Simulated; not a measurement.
# Co2Ti2O6, r2SCAN +U: a self-consistent calculation at fixed positions

Program: an electronic-structure code (development build), plane waves with its own PAW datasets. The cell is a known structure type with other elements put in, at an estimated volume. It was generated, and needn't be a real material.

## Input

Lengths are in Å, energies in eV and positions fractional. Keys for the starting density, mixing and convergence are left out.

```yaml
crystal:
  lattice:
    - [5.126267, 0.0, 0.0]
    - [-2.563133, 4.439479, 0.0]
    - [-2.563133, 1.479823, 4.726412]
  atoms:
    - { symbol: Co, position: [0.35605, 0.64395, 0.06815], spin: -3.0 }
    - { symbol: Co, position: [0.64395, 0.35605, 0.93185], spin: 3.0 }
    - { symbol: Ti, position: [0.14676, 0.85324, 0.44028], spin: -1.0 }
    - { symbol: Ti, position: [0.85324, 0.14676, 0.55972], spin: -1.0 }
    - { symbol: O, position: [0.56275, 0.77953, 0.73437] }
    - { symbol: O, position: [0.22047, 0.04885, 0.73437] }
    - { symbol: O, position: [0.95115, 0.43725, 0.73437] }
    - { symbol: O, position: [0.43725, 0.22047, 0.26563] }
    - { symbol: O, position: [0.77953, 0.95115, 0.26563] }
    - { symbol: O, position: [0.04885, 0.56275, 0.26563] }
kpoints:
  mp_grid: { grid: [4, 4, 4], shift: [0.0, 0.0, 0.0] }
magnetization:
  spin_polarized: true
scf:
  occupations: { method: gaussian, width: 0.295 }
hamiltonian:
  pseudopotentials: { kind: paw }
  xc: r2scan
  hubbard:
    projectors: all-electron-ortho-atomic
    sites:
      - { species: Co, l: d, u_eff: 4.94 }
      - { species: Ti, l: d, u_eff: 2.5 }
    double_counting: amf
basis:
  ecutwfc: 500
```

## Result

- Free energy: -18698.4532 eV per cell, -1869.8453 eV per atom (its zero depends on the PAW datasets)
- Energy extrapolated to zero smearing: -18698.4532 eV per cell
- Valence electrons: 94
- k-points at the start of the run: 36 (the crystal's symmetry wasn't imposed)
- Spin: collinear
- Total spin moment of the cell: about 0.0 μB

Electrons near each atom are the smooth valence density's integral over a sphere (radii in Å: Co 1.39, Ti 1.40, O 0.95). The spheres may overlap, only waves up to 11 Å⁻¹ are summed, and the values aren't ionic charges. The spin moments are the program's own, from other spheres that don't overlap.

| Atom | Electrons | Spin moment, μB |
|---|---|---|
| Co 1 | 16.16 | -0.87 |
| Co 2 | 16.16 | 0.87 |
| Ti 3 | 11.89 | 0.01 |
| Ti 4 | 11.89 | -0.01 |
| O 5 | 5.78 | -0.01 |
| O 6 | 5.78 | 0.00 |
| O 7 | 5.77 | 0.00 |
| O 8 | 5.78 | 0.01 |
| O 9 | 5.78 | 0.00 |
| O 10 | 5.77 | 0.00 |

Long-wave Fourier components of the smooth valence density, as its integral over the cell times exp(-iG·r), in electrons:

| h k l | d, Å | Re | Im |
|---|---|---|---|
| 0 0 1 | 4.726 | 6.03 | 0.00 |
| 0 1 0 | 4.237 | -4.57 | 0.00 |
| 1 0 0 | 4.237 | -4.52 | 0.00 |
| 1 -1 -1 | 4.237 | -4.55 | 0.00 |
| 1 0 -1 | 3.763 | -14.1 | 0.00 |
| 1 -1 0 | 3.763 | -14.1 | 0.00 |
| 0 1 1 | 3.763 | -14.1 | 0.00 |
| 0 1 -1 | 2.770 | -30.3 | 0.00 |
| 1 0 1 | 2.770 | -30.2 | 0.00 |
| 1 -1 -2 | 2.770 | -30.2 | 0.00 |
| 1 1 0 | 2.563 | 23.7 | 0.00 |
| 1 -2 -1 | 2.563 | 23.8 | 0.00 |
| 2 -1 -1 | 2.563 | 23.7 | 0.00 |
| 1 -1 1 | 2.390 | 1.79 | 0.00 |

This state isn't known to be the ground state.
